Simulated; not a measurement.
# Cd3IS, r2SCAN: a self-consistent calculation at fixed positions

Program: an electronic-structure code (development build), plane waves with its own PAW datasets. The cell is a known structure type with other elements put in, at an estimated volume. It was generated, and needn't be a real material.

## Input

Lengths are in Å, energies in eV and positions fractional. Keys for the starting density, mixing and convergence are left out.

```yaml
crystal:
  lattice:
    - [5.134755, 0.0, 0.0]
    - [0.0, 5.134755, 0.0]
    - [0.0, 0.0, 5.134755]
  atoms:
    - { symbol: Cd, position: [0.515, 0.399, 0.016] }
    - { symbol: Cd, position: [0.016, 0.515, 0.399] }
    - { symbol: Cd, position: [0.399, 0.016, 0.515] }
    - { symbol: I, position: [0.0, 0.0, 0.0] }
    - { symbol: S, position: [0.536, 0.536, 0.536] }
kpoints:
  mp_grid: { grid: [4, 4, 4], shift: [0.0, 0.0, 0.0] }
magnetization:
  spin_polarized: false
scf:
  occupations: { method: gaussian, width: 0.014 }
  lower_state_search: "off"
hamiltonian:
  pseudopotentials: { kind: paw }
  xc: r2scan
basis:
  ecutwfc: 500
```

## Result

- Free energy: -33238.1297 eV per cell, -6647.6259 eV per atom (its zero depends on the PAW datasets)
- Energy extrapolated to zero smearing: -33238.1292 eV per cell
- Valence electrons: 83
- k-points at the start of the run: 14
- Spin: not polarised

Electrons near each atom are the smooth valence density's integral over a sphere (radii in Å: Cd 1.40, I 1.40, S 1.32). The spheres may overlap, only waves up to 11 Å⁻¹ are summed, and the values aren't ionic charges.

| Atom | Electrons |
|---|---|
| Cd 1 | 18.66 |
| Cd 2 | 18.66 |
| Cd 3 | 18.66 |
| I 4 | 15.08 |
| S 5 | 5.33 |

Long-wave Fourier components of the smooth valence density, as its integral over the cell times exp(-iG·r), in electrons:

| h k l | d, Å | Re | Im |
|---|---|---|---|
| 0 0 1 | 5.135 | -4.32 | -9.24 |
| 0 1 0 | 5.135 | -4.32 | -9.24 |
| 1 0 0 | 5.135 | -4.32 | -9.24 |
| 0 1 1 | 3.631 | -0.02 | 1.51 |
| 0 1 -1 | 3.631 | 0.21 | -19.9 |
| 1 0 1 | 3.631 | -0.02 | 1.51 |
| 1 0 -1 | 3.631 | 0.21 | 19.9 |
| 1 1 0 | 3.631 | -0.02 | 1.51 |
| 1 -1 0 | 3.631 | 0.21 | -19.9 |
| 1 1 1 | 2.965 | 44.3 | 18.6 |
| 1 1 -1 | 2.965 | 38.0 | 6.54 |
| 1 -1 1 | 2.965 | 38.0 | 6.54 |
| 1 -1 -1 | 2.965 | 38.0 | -6.54 |
| 0 0 2 | 2.567 | 37.4 | 6.00 |

This state isn't known to be the ground state.
